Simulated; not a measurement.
# O4Ho4Se2, PBE +U: a self-consistent calculation at fixed positions

Program: an electronic-structure code (development build), plane waves with its own PAW datasets. The cell matches entry 2310836 of the Crystallography Open Database, at 0.992 times its volume per atom.

## Input

Lengths are in Å, energies in eV and positions fractional. Keys for the starting density, mixing and convergence are left out.

```yaml
crystal:
  lattice:
    - [1.89829009, 3.28793616, 0.0]
    - [-1.89829009, 3.28793616, 6.74748134]
    - [3.79658018, 0.0, 6.74748134]
  atoms:
    - { symbol: O, position: [0.19, 0.4767, 0.1433] }
    - { symbol: O, position: [0.69, 0.9767, 0.6433] }
    - { symbol: O, position: [0.31, 0.0233, 0.3567] }
    - { symbol: O, position: [0.81, 0.5233, 0.8567] }
    - { symbol: Ho, position: [0.355, 0.3117, 0.9783], spin: 4.0 }
    - { symbol: Ho, position: [0.855, 0.8117, 0.4783], spin: -4.0 }
    - { symbol: Ho, position: [0.145, 0.1883, 0.5217], spin: 4.0 }
    - { symbol: Ho, position: [0.645, 0.6883, 0.0217], spin: -4.0 }
    - { symbol: Se, position: [0.0, 0.0, 0.0] }
    - { symbol: Se, position: [0.5, 0.5, 0.5] }
kpoints:
  mp_grid: { grid: [5, 3, 3], shift: [0.5, 0.0, 0.0] }
magnetization:
  spin_polarized: true
scf:
  occupations: { method: fermi_dirac }
hamiltonian:
  pseudopotentials: { kind: paw }
  xc: pbe
  hubbard:
    projectors: all-electron-ortho-atomic
    sites: [{ species: Ho, l: f, u_eff: 3.53 }]
basis:
  ecutwfc: 420
```

## Result

- Free energy: -58503.1826 eV per cell, -5850.3183 eV per atom (its zero depends on the PAW datasets)
- Energy extrapolated to zero smearing: -58503.1823 eV per cell
- Valence electrons: 140
- k-points at the start of the run: 23
- Spin: collinear
- Total spin moment of the cell: about 0.0 μB

Electrons near each atom are the smooth valence density's integral over a sphere (radii in Å: O 0.95, Ho 1.40, Se 1.40). The spheres may overlap, only waves up to 11 Å⁻¹ are summed, and the values aren't ionic charges. The spin moments are the program's own, from other spheres that don't overlap.

| Atom | Electrons | Spin moment, μB |
|---|---|---|
| O 1 | 5.74 | 0.00 |
| O 2 | 5.74 | 0.00 |
| O 3 | 5.74 | 0.00 |
| O 4 | 5.74 | 0.00 |
| Ho 5 | 18.93 | 3.91 |
| Ho 6 | 18.93 | -3.91 |
| Ho 7 | 18.93 | 3.91 |
| Ho 8 | 18.93 | -3.91 |
| Se 9 | 15.26 | 0.00 |
| Se 10 | 15.26 | 0.00 |

Long-wave Fourier components of the smooth valence density, as its integral over the cell times exp(-iG·r), in electrons:

| h k l | d, Å | Re | Im |
|---|---|---|---|
| 0 1 1 | 6.747 | -5.77 | 0.00 |
| 0 2 2 | 3.374 | -25.8 | 0.00 |
| 1 0 1 | 3.288 | -15.1 | 0.00 |
| 1 1 0 | 3.288 | -15.1 | 0.00 |
| 0 1 -1 | 3.288 | -15.1 | 0.00 |
| 1 0 -1 | 2.956 | 1.14 | 0.00 |
| 1 1 2 | 2.956 | 1.14 | 0.00 |
| 1 -1 0 | 2.956 | 68.9 | 0.00 |
| 1 2 1 | 2.956 | 68.9 | 0.00 |
| 0 2 0 | 2.956 | 1.17 | 0.00 |
| 0 0 2 | 2.956 | 68.9 | 0.00 |
| 1 2 3 | 2.355 | 42.6 | 0.00 |
| 1 3 2 | 2.355 | 31.4 | 0.00 |
| 1 -2 -1 | 2.355 | 31.4 | 0.00 |

This state isn't known to be the ground state. An open f shell has many self-consistent states, and a run often ends in a higher one.
